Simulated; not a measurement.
# Bi4F12, PBEsol: a self-consistent calculation at fixed positions

Program: an electronic-structure code (development build), plane waves with its own PAW datasets. The cell matches entry 5910056 of the Crystallography Open Database, at 0.990 times its volume per atom.

## Input

Lengths are in Å, energies in eV and positions fractional. Keys for the starting density, mixing and convergence are left out.

```yaml
crystal:
  lattice:
    - [5.82976473, 0.0, 0.0]
    - [0.0, 5.82976473, 0.0]
    - [0.0, 0.0, 5.82976473]
  atoms:
    - { symbol: Bi, position: [0.737, 0.737, 0.737] }
    - { symbol: Bi, position: [0.737, 0.263, 0.263] }
    - { symbol: Bi, position: [0.263, 0.263, 0.737] }
    - { symbol: Bi, position: [0.263, 0.737, 0.263] }
    - { symbol: F, position: [0.25, 0.25, 0.25] }
    - { symbol: F, position: [0.25, 0.75, 0.75] }
    - { symbol: F, position: [0.75, 0.75, 0.25] }
    - { symbol: F, position: [0.75, 0.25, 0.75] }
    - { symbol: F, position: [0.0, 0.0, 0.0] }
    - { symbol: F, position: [0.5, 0.5, 0.5] }
    - { symbol: F, position: [0.0, 0.5, 0.5] }
    - { symbol: F, position: [0.5, 0.0, 0.5] }
    - { symbol: F, position: [0.5, 0.5, 0.0] }
    - { symbol: F, position: [0.5, 0.0, 0.0] }
    - { symbol: F, position: [0.0, 0.5, 0.0] }
    - { symbol: F, position: [0.0, 0.0, 0.5] }
kpoints:
  mp_grid: { grid: [3, 3, 3], shift: [0.5, 0.5, 0.5] }
magnetization:
  spin_polarized: false
scf:
  occupations: { method: fermi_dirac }
  lower_state_search: "off"
hamiltonian:
  pseudopotentials: { kind: paw }
  xc: pbesol
basis:
  ecutwfc: 420
```

## Result

- Free energy: -58574.3225 eV per cell, -3660.8952 eV per atom (its zero depends on the PAW datasets)
- Energy extrapolated to zero smearing: -58574.3225 eV per cell
- Valence electrons: 144
- k-points at the start of the run: 4
- Spin: not polarised

Electrons near each atom are the smooth valence density's integral over a sphere (radii in Å: Bi 1.40, F 0.96). The spheres may overlap, only waves up to 11 Å⁻¹ are summed, and the values aren't ionic charges.

| Atom | Electrons |
|---|---|
| Bi 1 | 12.29 |
| Bi 2 | 12.29 |
| Bi 3 | 12.29 |
| Bi 4 | 12.29 |
| F 5 | 6.64 |
| F 6 | 6.64 |
| F 7 | 6.64 |
| F 8 | 6.64 |
| F 9 | 6.63 |
| F 10 | 6.71 |
| F 11 | 6.68 |
| F 12 | 6.68 |
| F 13 | 6.68 |
| F 14 | 6.65 |
| F 15 | 6.65 |
| F 16 | 6.65 |

Long-wave Fourier components of the smooth valence density, as the integral over the cell of the density times exp(-iG·r), in electrons:

| h k l | d, Å | Re | Im |
|---|---|---|---|
| 0 0 1 | 5.830 | -3.78 | 0.00 |
| 0 1 0 | 5.830 | -3.78 | 0.00 |
| 1 0 0 | 5.830 | -3.78 | 0.00 |
| 0 1 1 | 4.122 | 0.26 | 0.00 |
| 0 1 -1 | 4.122 | 0.26 | 0.00 |
| 1 0 1 | 4.122 | 0.26 | 0.00 |
| 1 0 -1 | 4.122 | 0.26 | 0.00 |
| 1 1 0 | 4.122 | 0.26 | 0.00 |
| 1 -1 0 | 4.122 | 0.26 | 0.00 |
| 1 1 1 | 3.366 | -0.02 | -10.8 |
| 1 1 -1 | 3.366 | -0.02 | 10.8 |
| 1 -1 1 | 3.366 | -0.02 | 10.8 |
| 1 -1 -1 | 3.366 | -0.02 | -10.8 |
| 0 0 2 | 2.915 | -8.47 | 0.00 |

This state isn't known to be the ground state.
